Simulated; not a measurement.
# Pb8Li7Se, PBE: a self-consistent calculation at fixed positions

Program: an electronic-structure code (development build), plane waves with its own PAW datasets. The cell is a crystal's, with a point defect. It was generated, and needn't be a real material.

## Input

Lengths are in Å, energies in eV and positions fractional. Keys for the starting density, mixing and convergence are left out.

```yaml
crystal:
  lattice:
    - [3.700882, -3.515884, -3.706408]
    - [7.097428, 3.330927, -0.119377]
    - [-0.05496, -3.459761, 7.301732]
  atoms:
    - { symbol: Pb, position: [0.015906, 0.021234, 0.001788] }
    - { symbol: Pb, position: [0.998676, 0.509862, 0.495649] }
    - { symbol: Pb, position: [0.502027, 0.741542, 0.238207] }
    - { symbol: Pb, position: [0.751322, 0.127776, 0.369662] }
    - { symbol: Pb, position: [0.495088, 0.235348, 0.740834] }
    - { symbol: Pb, position: [0.265, 0.362127, 0.120356] }
    - { symbol: Pb, position: [0.761845, 0.63001, 0.88189] }
    - { symbol: Pb, position: [0.249905, 0.878357, 0.631689] }
    - { symbol: Li, position: [0.723388, 0.376176, 0.140065] }
    - { symbol: Li, position: [0.9858, 0.756276, 0.261201] }
    - { symbol: Li, position: [0.758431, 0.879526, 0.62705] }
    - { symbol: Li, position: [0.512566, 0.000979, 0.996425] }
    - { symbol: Li, position: [0.228952, 0.124047, 0.364057] }
    - { symbol: Li, position: [0.983937, 0.253437, 0.74868] }
    - { symbol: Li, position: [0.494344, 0.486236, 0.514266] }
    - { symbol: Se, position: [0.267005, 0.605059, 0.892672] }
kpoints:
  mp_grid: { grid: [3, 3, 3], shift: [0.0, 0.0, 0.0] }
magnetization:
  spin_polarized: true
scf:
  occupations: { method: fermi_dirac }
hamiltonian:
  pseudopotentials: { kind: paw }
  xc: pbe
total_charge: -1
basis:
  ecutwfc: 420
```

## Result

- Free energy: -102147.6071 eV per cell, -6384.2254 eV per atom (its zero depends on the PAW datasets)
- Energy extrapolated to zero smearing: -102147.5008 eV per cell
- Valence electrons: 150
- k-points at the start of the run: 14
- Spin: collinear, with every site's spin moment under 0.01 μB

Electrons near each atom are the smooth valence density's integral over a sphere (radii in Å: Pb 1.40, Li 1.40, Se 1.40). The spheres may overlap, only waves up to 11 Å⁻¹ are summed, and the values aren't ionic charges.

| Atom | Electrons |
|---|---|
| Pb 1 | 12.07 |
| Pb 2 | 12.07 |
| Pb 3 | 12.07 |
| Pb 4 | 12.10 |
| Pb 5 | 12.08 |
| Pb 6 | 12.09 |
| Pb 7 | 12.04 |
| Pb 8 | 12.07 |
| Li 9 | 2.68 |
| Li 10 | 2.62 |
| Li 11 | 2.62 |
| Li 12 | 2.67 |
| Li 13 | 2.64 |
| Li 14 | 2.64 |
| Li 15 | 2.61 |
| Se 16 | 14.96 |

Long-wave Fourier components of the smooth valence density, as its integral over the cell times exp(-iG·r), in electrons:

| h k l | d, Å | Re | Im |
|---|---|---|---|
| 0 0 1 | 7.659 | 11.0 | 6.91 |
| 0 1 0 | 7.415 | -8.27 | 5.33 |
| 1 0 0 | 5.818 | -1.64 | -12.3 |
| 0 1 -1 | 5.689 | -1.82 | 9.08 |
| 1 0 -1 | 5.323 | -11.0 | -10.0 |
| 1 1 0 | 5.295 | 6.84 | 7.59 |
| 1 1 -1 | 5.193 | 11.0 | 0.28 |
| 0 1 1 | 5.027 | -11.5 | 0.90 |
| 1 0 1 | 4.156 | 5.80 | -9.76 |
| 1 -1 0 | 4.089 | -3.77 | 7.17 |
| 0 0 2 | 3.829 | 2.06 | 7.90 |
| 1 1 1 | 3.825 | -0.30 | 5.36 |
| 1 -1 -1 | 3.783 | 3.04 | 14.0 |
| 1 1 -2 | 3.712 | 8.08 | -4.04 |

This state isn't known to be the ground state.
